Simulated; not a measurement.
# VAs, r2SCAN +U: a self-consistent calculation at fixed positions

Program: an electronic-structure code (development build), plane waves with its own PAW datasets. The cell is a known structure type with other elements put in, at an estimated volume. It was generated, and needn't be a real material.

## Input

Lengths are in Å, energies in eV and positions fractional. Keys for the starting density, mixing and convergence are left out.

```yaml
crystal:
  lattice:
    - [0.0, 2.823187, 2.823187]
    - [2.823187, 0.0, 2.823187]
    - [2.823187, 2.823187, 0.0]
  atoms:
    - { symbol: V, position: [0.0, 0.0, 0.0], spin: 2.0 }
    - { symbol: As, position: [0.25, 0.25, 0.25] }
kpoints:
  mp_grid: { grid: [6, 6, 6], shift: [0.0, 0.0, 0.0] }
magnetization:
  spin_polarized: true
scf:
  occupations: { method: fermi_dirac }
hamiltonian:
  pseudopotentials: { kind: paw }
  xc: r2scan
  hubbard:
    projectors: all-electron-ortho-atomic
    sites: [{ species: V, l: d, u_eff: 2.77 }]
basis:
  ecutwfc: 500
```

## Result

- Free energy: -7779.9593 eV per cell, -3889.9797 eV per atom (its zero depends on the PAW datasets)
- Energy extrapolated to zero smearing: -7779.9558 eV per cell
- Valence electrons: 28
- k-points at the start of the run: 16
- Spin: collinear
- Total spin moment of the cell: about 2.0 μB

Electrons near each atom are the smooth valence density's integral over a sphere (radii in Å: V 1.40, As 1.40). The spheres may overlap, only waves up to 11 Å⁻¹ are summed, and the values aren't ionic charges. The spin moments are the program's own, from other spheres that don't overlap.

| Atom | Electrons | Spin moment, μB |
|---|---|---|
| V 1 | 12.08 | 2.02 |
| As 2 | 14.45 | -0.19 |

Eigenvalues of the Hubbard occupation matrices (spin up; spin down):

- V 1 3d: 0.36 0.36 0.36 0.96 0.96; 0.05 0.05 0.16 0.16 0.16

Long-wave Fourier components of the smooth valence density, as its integral over the cell times exp(-iG·r), in electrons:

| h k l | d, Å | Re | Im |
|---|---|---|---|
| 0 0 1 | 3.260 | 8.73 | -10.8 |
| 0 1 0 | 3.260 | 8.73 | -10.8 |
| 1 0 0 | 3.260 | 8.73 | -10.8 |
| 1 1 1 | 3.260 | 8.73 | 10.8 |
| 0 1 1 | 2.823 | -1.73 | 0.00 |
| 1 0 1 | 2.823 | -1.73 | 0.00 |
| 1 1 0 | 2.823 | -1.73 | 0.00 |
| 0 1 -1 | 1.996 | 12.9 | 0.00 |
| 1 0 -1 | 1.996 | 12.9 | 0.00 |
| 1 1 2 | 1.996 | 12.9 | 0.00 |
| 1 2 1 | 1.996 | 12.9 | 0.00 |
| 1 -1 0 | 1.996 | 12.9 | 0.00 |
| 2 1 1 | 1.996 | 12.9 | 0.00 |
| 0 1 2 | 1.702 | 4.66 | 5.86 |

This state isn't known to be the ground state.
